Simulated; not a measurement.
# Ag2Ge2Ca, a composed functional: a self-consistent calculation at fixed positions

Program: an electronic-structure code (development build), plane waves with its own PAW datasets. The cell is a slab in vacuum. It was generated, and needn't be a real material.

## Input

Lengths are in Å, energies in eV and positions fractional. Keys for the starting density, mixing and convergence are left out.

```yaml
crystal:
  lattice:
    - [6.473665, 0.0, 0.0]
    - [1.614709, -4.154622, 0.0]
    - [0.0, 0.0, 13.924831]
  atoms:
    - { symbol: Ag, position: [0.493068, 0.27946, 0.049659] }
    - { symbol: Ag, position: [0.317615, 0.897066, 0.199411] }
    - { symbol: Ge, position: [0.113357, 0.445795, 0.142211] }
    - { symbol: Ge, position: [0.719355, 0.669695, 0.082658] }
    - { symbol: Ca, position: [0.778674, 0.137972, 0.255608] }
kpoints:
  mp_grid: { grid: [3, 4, 1], shift: [0.0, 0.5, 0.0] }
magnetization:
  spin_polarized: false
scf:
  occupations: { method: cold, width: 0.0161 }
  lower_state_search: "off"
hamiltonian:
  pseudopotentials: { kind: paw }
  xc: { exchange: b88, correlation: none }
basis:
  ecutwfc: 420
```

## Result

- Free energy: -25405.5114 eV per cell, -5081.1023 eV per atom (its zero depends on the PAW datasets)
- Energy extrapolated to zero smearing: -25405.5114 eV per cell
- Valence electrons: 76
- k-points at the start of the run: 6
- Spin: not polarised

Electrons near each atom are the smooth valence density's integral over a sphere (radii in Å: Ag 1.40, Ge 1.40, Ca 1.40). The spheres may overlap, only waves up to 11 Å⁻¹ are summed, and the values aren't ionic charges.

| Atom | Electrons |
|---|---|
| Ag 1 | 18.02 |
| Ag 2 | 18.02 |
| Ge 3 | 12.86 |
| Ge 4 | 12.79 |
| Ca 5 | 8.28 |

Long-wave Fourier components of the smooth valence density, as its integral over the cell times exp(-iG·r), in electrons:

| h k l | d, Å | Re | Im |
|---|---|---|---|
| 0 0 1 | 13.925 | 43.8 | -50.4 |
| 0 0 2 | 6.962 | -4.75 | -43.7 |
| 1 0 0 | 6.034 | -15.4 | -4.24 |
| 1 0 1 | 5.537 | -21.4 | 4.04 |
| 1 0 -1 | 5.537 | -6.87 | -4.23 |
| 0 0 3 | 4.642 | -13.2 | -13.0 |
| 1 0 2 | 4.560 | -18.6 | 17.6 |
| 1 0 -2 | 4.560 | -5.06 | 4.94 |
| 1 1 0 | 4.207 | -7.75 | 0.42 |
| 0 1 0 | 4.155 | -2.29 | -4.81 |
| 1 1 1 | 4.027 | -17.4 | 8.51 |
| 1 1 -1 | 4.027 | -4.58 | 3.02 |
| 0 1 1 | 3.981 | -9.29 | -8.81 |
| 0 1 -1 | 3.981 | -11.0 | -0.90 |

This state isn't known to be the ground state.
